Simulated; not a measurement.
# Sr4O8Pb2, r2SCAN: a self-consistent calculation at fixed positions

Program: an electronic-structure code (development build), plane waves with its own PAW datasets. The cell is disordered. It was generated, and needn't be a real material.

## Input

Lengths are in Å, energies in eV and positions fractional. Keys for the starting density, mixing and convergence are left out.

```yaml
crystal:
  lattice:
    - [5.892521, -0.13314, -0.638708]
    - [-0.170511, 6.195838, 0.681111]
    - [-0.346681, -0.219891, 6.199855]
  atoms:
    - { symbol: Sr, position: [0.70941, 0.352371, 0.564734] }
    - { symbol: Sr, position: [0.484264, 0.962881, 0.829244] }
    - { symbol: Sr, position: [0.986388, 0.729264, 0.821293] }
    - { symbol: Sr, position: [0.352704, 0.651247, 0.252376] }
    - { symbol: O, position: [0.198565, 0.382182, 0.970794] }
    - { symbol: O, position: [0.358159, 0.371782, 0.760873] }
    - { symbol: O, position: [0.686198, 0.007474, 0.377524] }
    - { symbol: O, position: [0.792402, 0.830077, 0.122347] }
    - { symbol: O, position: [0.648584, 0.780048, 0.54563] }
    - { symbol: O, position: [0.066558, 0.146763, 0.588878] }
    - { symbol: O, position: [0.168861, 0.873194, 0.492997] }
    - { symbol: O, position: [0.882904, 0.81104, 0.397349] }
    - { symbol: Pb, position: [0.352274, 0.140603, 0.230222] }
    - { symbol: Pb, position: [0.924642, 0.289497, 0.172629] }
kpoints:
  mp_grid: { grid: [3, 3, 3], shift: [0.0, 0.0, 0.0] }
magnetization:
  spin_polarized: false
scf:
  occupations: { method: gaussian, width: 0.0253 }
  lower_state_search: "off"
hamiltonian:
  pseudopotentials: { kind: paw }
  xc: r2scan
basis:
  ecutwfc: 500
```

## Result

- Free energy: -42592.3185 eV per cell, -3042.3085 eV per atom (its zero depends on the PAW datasets)
- Energy extrapolated to zero smearing: -42592.3178 eV per cell
- Valence electrons: 116
- k-points at the start of the run: 14
- Spin: not polarised

Electrons near each atom are the smooth valence density's integral over a sphere (radii in Å: Sr 1.40, O 0.95, Pb 1.40). The spheres may overlap, only waves up to 11 Å⁻¹ are summed, and the values aren't ionic charges.

| Atom | Electrons |
|---|---|
| Sr 1 | 8.19 |
| Sr 2 | 8.13 |
| Sr 3 | 8.15 |
| Sr 4 | 8.18 |
| O 5 | 5.62 |
| O 6 | 5.43 |
| O 7 | 5.59 |
| O 8 | 5.54 |
| O 9 | 5.63 |
| O 10 | 5.45 |
| O 11 | 5.53 |
| O 12 | 5.42 |
| Pb 13 | 12.33 |
| Pb 14 | 12.11 |

Long-wave Fourier components of the smooth valence density, as the integral over the cell of the density times exp(-iG·r), in electrons:

| h k l | d, Å | Re | Im |
|---|---|---|---|
| 0 1 0 | 6.210 | 12.7 | -3.86 |
| 0 0 1 | 6.118 | -7.64 | -12.9 |
| 1 0 0 | 5.843 | 2.87 | -1.06 |
| 1 0 -1 | 4.605 | 0.17 | -8.52 |
| 0 1 1 | 4.511 | -13.9 | -12.5 |
| 1 -1 0 | 4.365 | 4.60 | 3.55 |
| 0 1 -1 | 4.220 | -4.05 | -0.08 |
| 1 1 0 | 4.153 | -13.6 | 3.60 |
| 1 0 1 | 3.926 | 4.13 | -10.9 |
| 1 -1 -1 | 3.868 | -11.9 | 4.34 |
| 1 1 -1 | 3.550 | -9.30 | 4.90 |
| 1 1 1 | 3.332 | -17.2 | 5.23 |
| 1 -1 1 | 3.305 | 3.49 | 8.95 |
| 0 2 0 | 3.105 | -18.1 | 14.3 |

This state isn't known to be the ground state.
